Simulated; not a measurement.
# S8Nb4Na4, r2SCAN +U: a self-consistent calculation at fixed positions

Program: an electronic-structure code (development build), plane waves with its own PAW datasets. The cell is a slab in vacuum. It was generated, and needn't be a real material.

## Input

Lengths are in Å, energies in eV and positions fractional. Keys for the starting density, mixing and convergence are left out.

```yaml
crystal:
  lattice:
    - [3.353324, 0.0, 0.0]
    - [-0.470185, -14.576315, 0.0]
    - [0.0, 0.0, 14.463638]
  atoms:
    - { symbol: S, position: [0.586645, 0.141094, 0.101178] }
    - { symbol: S, position: [0.081297, 0.145023, 0.30528] }
    - { symbol: S, position: [0.111746, 0.635953, 0.168504] }
    - { symbol: S, position: [0.582696, 0.636729, 0.364849] }
    - { symbol: S, position: [0.577563, 0.360991, 0.10082] }
    - { symbol: S, position: [0.04662, 0.354684, 0.303445] }
    - { symbol: S, position: [0.070992, 0.851043, 0.165034] }
    - { symbol: S, position: [0.590366, 0.852339, 0.373081] }
    - { symbol: Nb, position: [0.080186, 0.252399, 0.029939] }
    - { symbol: Nb, position: [0.565114, 0.247823, 0.235106] }
    - { symbol: Nb, position: [0.088029, 0.747994, 0.039188] }
    - { symbol: Nb, position: [0.618535, 0.751835, 0.225758] }
    - { symbol: Na, position: [0.085655, 0.998457, 0.030025] }
    - { symbol: Na, position: [0.598394, 0.994775, 0.229981] }
    - { symbol: Na, position: [0.080038, 0.502, 0.036583] }
    - { symbol: Na, position: [0.567278, 0.499881, 0.238703] }
kpoints:
  mp_grid: { grid: [5, 2, 1], shift: [0.5, 0.0, 0.0] }
magnetization:
  spin_polarized: false
scf:
  occupations: { method: fermi_dirac }
  lower_state_search: "off"
hamiltonian:
  pseudopotentials: { kind: paw }
  xc: r2scan
  hubbard:
    projectors: all-electron-ortho-atomic
    sites: [{ species: Nb, l: d, u_eff: 2.46 }]
basis:
  ecutwfc: 500
```

## Result

- Free energy: -31452.1139 eV per cell, -1965.7571 eV per atom (its zero depends on the PAW datasets)
- Energy extrapolated to zero smearing: -31451.9629 eV per cell
- Valence electrons: 136
- k-points at the start of the run: 6
- Spin: not polarised

Electrons near each atom are the smooth valence density's integral over a sphere (radii in Å: S 1.32, Nb 1.40, Na 1.40). The spheres may overlap, only waves up to 11 Å⁻¹ are summed, and the values aren't ionic charges.

| Atom | Electrons |
|---|---|
| S 1 | 5.51 |
| S 2 | 5.40 |
| S 3 | 5.53 |
| S 4 | 5.03 |
| S 5 | 5.51 |
| S 6 | 5.39 |
| S 7 | 5.74 |
| S 8 | 5.01 |
| Nb 9 | 11.21 |
| Nb 10 | 11.30 |
| Nb 11 | 11.16 |
| Nb 12 | 11.42 |
| Na 13 | 8.23 |
| Na 14 | 8.28 |
| Na 15 | 8.26 |
| Na 16 | 8.35 |

Eigenvalues of the Hubbard occupation matrices (for one spin):

- Nb 9 4d: 0.12 0.32 0.42 0.49 0.72
- Nb 10 4d: 0.27 0.36 0.40 0.44 0.44
- Nb 11 4d: 0.11 0.21 0.35 0.59 0.74
- Nb 12 4d: 0.34 0.35 0.41 0.44 0.46

Long-wave Fourier components of the smooth valence density, as its integral over the cell times exp(-iG·r), in electrons:

| h k l | d, Å | Re | Im |
|---|---|---|---|
| 0 1 0 | 14.576 | -0.79 | 0.47 |
| 0 0 1 | 14.464 | 49.5 | -88.0 |
| 0 1 1 | 10.267 | 1.46 | -3.91 |
| 0 1 -1 | 10.267 | -1.23 | -5.74 |
| 0 2 0 | 7.288 | -21.6 | 0.20 |
| 0 0 2 | 7.232 | -13.5 | -27.2 |
| 0 2 1 | 6.509 | -7.15 | 14.0 |
| 0 2 -1 | 6.509 | -7.12 | -13.8 |
| 0 1 2 | 6.478 | -0.34 | -0.98 |
| 0 1 -2 | 6.478 | 1.48 | -0.76 |
| 0 2 2 | 5.133 | 2.52 | 4.26 |
| 0 2 -2 | 5.133 | 2.06 | -3.77 |
| 0 3 0 | 4.859 | -0.92 | 1.28 |
| 0 0 3 | 4.821 | 19.0 | 2.25 |

This state isn't known to be the ground state.
